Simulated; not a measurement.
# O2H2Ca, a composed functional: a self-consistent calculation at fixed positions

Program: an electronic-structure code (development build), plane waves with its own PAW datasets. The cell is strained, with displaced atoms. It was generated, and needn't be a real material.

## Input

Lengths are in Å, energies in eV and positions fractional. Keys for the starting density, mixing and convergence are left out.

```yaml
crystal:
  lattice:
    - [3.631989, -0.019375, -0.084159]
    - [-1.832774, 3.097898, 0.042659]
    - [-0.115158, 0.000917, 5.055426]
  atoms:
    - { symbol: O, position: [0.33388, 0.668817, 0.773835] }
    - { symbol: O, position: [0.664025, 0.328484, 0.226642] }
    - { symbol: H, position: [0.334525, 0.669069, 0.57279] }
    - { symbol: H, position: [0.661217, 0.321134, 0.43875] }
    - { symbol: Ca, position: [0.011784, 0.009583, 0.997318] }
kpoints:
  mp_grid: { grid: [6, 6, 4], shift: [0.0, 0.5, 0.0] }
magnetization:
  spin_polarized: false
scf:
  occupations: { method: fermi_dirac }
  lower_state_search: "off"
hamiltonian:
  pseudopotentials: { kind: paw }
  xc: { exchange: { rpbe: 0.77, pbe: 0.23 }, correlation: pbesol }
basis:
  ecutwfc: 420
```

## Result

- Free energy: -3000.1375 eV per cell, -600.0275 eV per atom (its zero depends on the PAW datasets)
- Energy extrapolated to zero smearing: -3000.1375 eV per cell
- Valence electrons: 24
- k-points at the start of the run: 72
- Spin: not polarised

Electrons near each atom are the smooth valence density's integral over a sphere (radii in Å: O 0.95, H 0.66, Ca 1.40). The spheres may overlap, only waves up to 11 Å⁻¹ are summed, and the values aren't ionic charges.

| Atom | Electrons |
|---|---|
| O 1 | 5.81 |
| O 2 | 5.76 |
| H 3 | 0.94 |
| H 4 | 0.83 |
| Ca 5 | 8.58 |

Long-wave Fourier components of the smooth valence density, as its integral over the cell times exp(-iG·r), in electrons:

| h k l | d, Å | Re | Im |
|---|---|---|---|
| 0 0 1 | 5.051 | 8.07 | 0.17 |
| 1 -1 0 | 3.144 | 0.52 | -0.05 |
| 1 0 0 | 3.114 | 0.51 | -0.48 |
| 0 1 0 | 3.088 | 0.83 | -0.39 |
| 1 -1 -1 | 2.718 | 12.6 | -0.14 |
| 1 0 -1 | 2.699 | -2.60 | -0.53 |
| 0 1 -1 | 2.635 | 12.4 | -0.27 |
| 0 1 1 | 2.635 | -2.67 | -0.28 |
| 1 -1 1 | 2.623 | -2.50 | 0.03 |
| 1 0 1 | 2.606 | 12.1 | -0.27 |
| 0 0 2 | 2.526 | -2.39 | 0.15 |
| 1 -1 -2 | 2.008 | 7.57 | -0.22 |
| 1 0 -2 | 2.001 | 5.27 | -0.35 |
| 0 1 -2 | 1.955 | 7.12 | -0.35 |

This state isn't known to be the ground state.
